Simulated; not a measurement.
# RbO, a composed functional: a self-consistent calculation at fixed positions

Program: an electronic-structure code (development build), plane waves with its own PAW datasets. The cell is a crystal's, with a point defect. It was generated, and needn't be a real material.

## Input

Lengths are in Å, energies in eV and positions fractional. Keys for the starting density, mixing and convergence are left out.

```yaml
crystal:
  lattice:
    - [-0.016392, 3.304022, 3.314334]
    - [3.404427, -0.029959, 3.327901]
    - [3.403357, 3.31652, -0.02889]
  atoms:
    - { symbol: Rb, position: [0.728874, 0.729975, 0.748955] }
    - { symbol: O, position: [0.988023, 0.993397, 0.987703] }
kpoints:
  mp_grid: { grid: [5, 5, 5], shift: [0.5, 0.5, 0.0] }
magnetization:
  spin_polarized: false
scf:
  occupations: { method: fermi_dirac }
  lower_state_search: "off"
hamiltonian:
  pseudopotentials: { kind: paw }
  xc: { exchange: r2scan, correlation: pbesol }
basis:
  ecutwfc: 500
```

## Result

- Free energy: -3852.3005 eV per cell, -1926.1503 eV per atom (its zero depends on the PAW datasets)
- Energy extrapolated to zero smearing: -3852.1769 eV per cell
- Valence electrons: 15
- k-points at the start of the run: 63
- Spin: not polarised

Electrons near each atom are the smooth valence density's integral over a sphere (radii in Å: Rb 1.40, O 0.95). The spheres may overlap, only waves up to 11 Å⁻¹ are summed, and the values aren't ionic charges.

| Atom | Electrons |
|---|---|
| Rb 1 | 7.47 |
| O 2 | 5.37 |

Long-wave Fourier components of the smooth valence density, as its integral over the cell times exp(-iG·r), in electrons:

| h k l | d, Å | Re | Im |
|---|---|---|---|
| 0 1 0 | 3.894 | 4.57 | 5.66 |
| 0 0 1 | 3.892 | 5.20 | 5.90 |
| 1 0 0 | 3.872 | 4.51 | 5.81 |
| 1 1 1 | 3.847 | 6.56 | -4.24 |
| 0 1 1 | 3.412 | 0.00 | -0.07 |
| 1 1 0 | 3.335 | 0.16 | -0.66 |
| 1 0 1 | 3.325 | 0.03 | 0.07 |
| 1 0 -1 | 2.391 | 6.51 | 0.36 |
| 1 -1 0 | 2.388 | 6.52 | 0.14 |
| 1 2 1 | 2.380 | 6.17 | 1.94 |
| 1 1 2 | 2.375 | 6.23 | 1.74 |
| 0 1 -1 | 2.370 | 6.43 | 0.21 |
| 2 1 1 | 2.340 | 5.98 | 2.02 |
| 1 -1 -1 | 2.051 | 3.00 | -2.13 |

This state isn't known to be the ground state.
